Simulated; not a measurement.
# Al6Ti2, PBEsol +U: a self-consistent calculation at fixed positions

Program: an electronic-structure code (development build), plane waves with its own PAW datasets. The cell is a known structure type with other elements put in, at an estimated volume. It was generated, and needn't be a real material.

## Input

Lengths are in Å, energies in eV and positions fractional. Keys for the starting density, mixing and convergence are left out.

```yaml
crystal:
  lattice:
    - [0.0, 4.012422, 0.0]
    - [4.012422, 0.0, 0.0]
    - [2.006211, 2.006211, -8.654774]
  atoms:
    - { symbol: Al, position: [0.5, 0.0, 0.0] }
    - { symbol: Al, position: [0.0, 0.5, 0.0] }
    - { symbol: Al, position: [0.75, 0.25, 0.5] }
    - { symbol: Al, position: [0.25, 0.75, 0.5] }
    - { symbol: Al, position: [0.3751, 0.3751, 0.2498] }
    - { symbol: Al, position: [0.6249, 0.6249, 0.7502] }
    - { symbol: Ti, position: [0.1191, 0.1191, 0.7618], spin: 1, spin_axis: [0.18166, 0.59402, -0.78367] }
    - { symbol: Ti, position: [0.8809, 0.8809, 0.2382], spin: 1, spin_axis: [-0.21707, 0.27566, 0.93642] }
kpoints:
  mp_grid: { grid: [5, 5, 2], shift: [0.5, 0.5, 0.0] }
magnetization:
  noncollinear: true
  spin_orbit: false
scf:
  occupations: { method: fermi_dirac }
hamiltonian:
  pseudopotentials: { kind: paw }
  xc: pbesol
  hubbard:
    projectors: all-electron-ortho-atomic
    sites: [{ species: Ti, l: d, u: 1.81, j: 0.82 }]
basis:
  ecutwfc: 420
```

## Result

- Free energy: -8095.7844 eV per cell, -1011.9731 eV per atom (its zero depends on the PAW datasets)
- Energy extrapolated to zero smearing: -8095.7348 eV per cell
- Valence electrons: 42
- k-points at the start of the run: 50
- Spin: spinor wavefunctions, with every site's spin moment under 0.01 μB

Electrons near each atom are the smooth valence density's integral over a sphere (radii in Å: Al 1.40, Ti 1.40). The spheres may overlap, only waves up to 11 Å⁻¹ are summed, and the values aren't ionic charges.

| Atom | Electrons |
|---|---|
| Al 1 | 2.16 |
| Al 2 | 2.16 |
| Al 3 | 2.05 |
| Al 4 | 2.05 |
| Al 5 | 2.11 |
| Al 6 | 2.11 |
| Ti 7 | 10.81 |
| Ti 8 | 10.81 |

Eigenvalues of the Hubbard occupation matrices (spin and orbital together):

- Ti 7 3d: 0.21 0.21 0.25 0.25 0.34 0.34 0.35 0.35 0.40 0.40
- Ti 8 3d: 0.21 0.21 0.25 0.25 0.34 0.34 0.35 0.35 0.40 0.40

Long-wave Fourier components of the smooth valence density, as its integral over the cell times exp(-iG·r), in electrons:

| h k l | d, Å | Re | Im |
|---|---|---|---|
| 0 0 1 | 8.655 | 1.65 | 0.00 |
| 0 0 2 | 4.327 | -15.4 | 0.00 |
| 0 1 0 | 3.909 | 11.2 | 0.00 |
| 0 1 1 | 3.909 | 11.2 | 0.00 |
| 1 0 0 | 3.909 | 11.2 | 0.00 |
| 1 0 1 | 3.909 | 11.2 | 0.00 |
| 0 1 2 | 3.294 | -8.72 | 0.00 |
| 0 1 -1 | 3.294 | -8.72 | 0.00 |
| 1 0 2 | 3.294 | -8.72 | 0.00 |
| 1 0 -1 | 3.294 | -8.72 | 0.00 |
| 0 0 3 | 2.885 | -3.12 | 0.00 |
| 1 1 1 | 2.837 | 13.1 | 0.00 |
| 1 -1 0 | 2.837 | 13.1 | 0.00 |
| 1 1 0 | 2.696 | 0.94 | 0.00 |

This state isn't known to be the ground state.
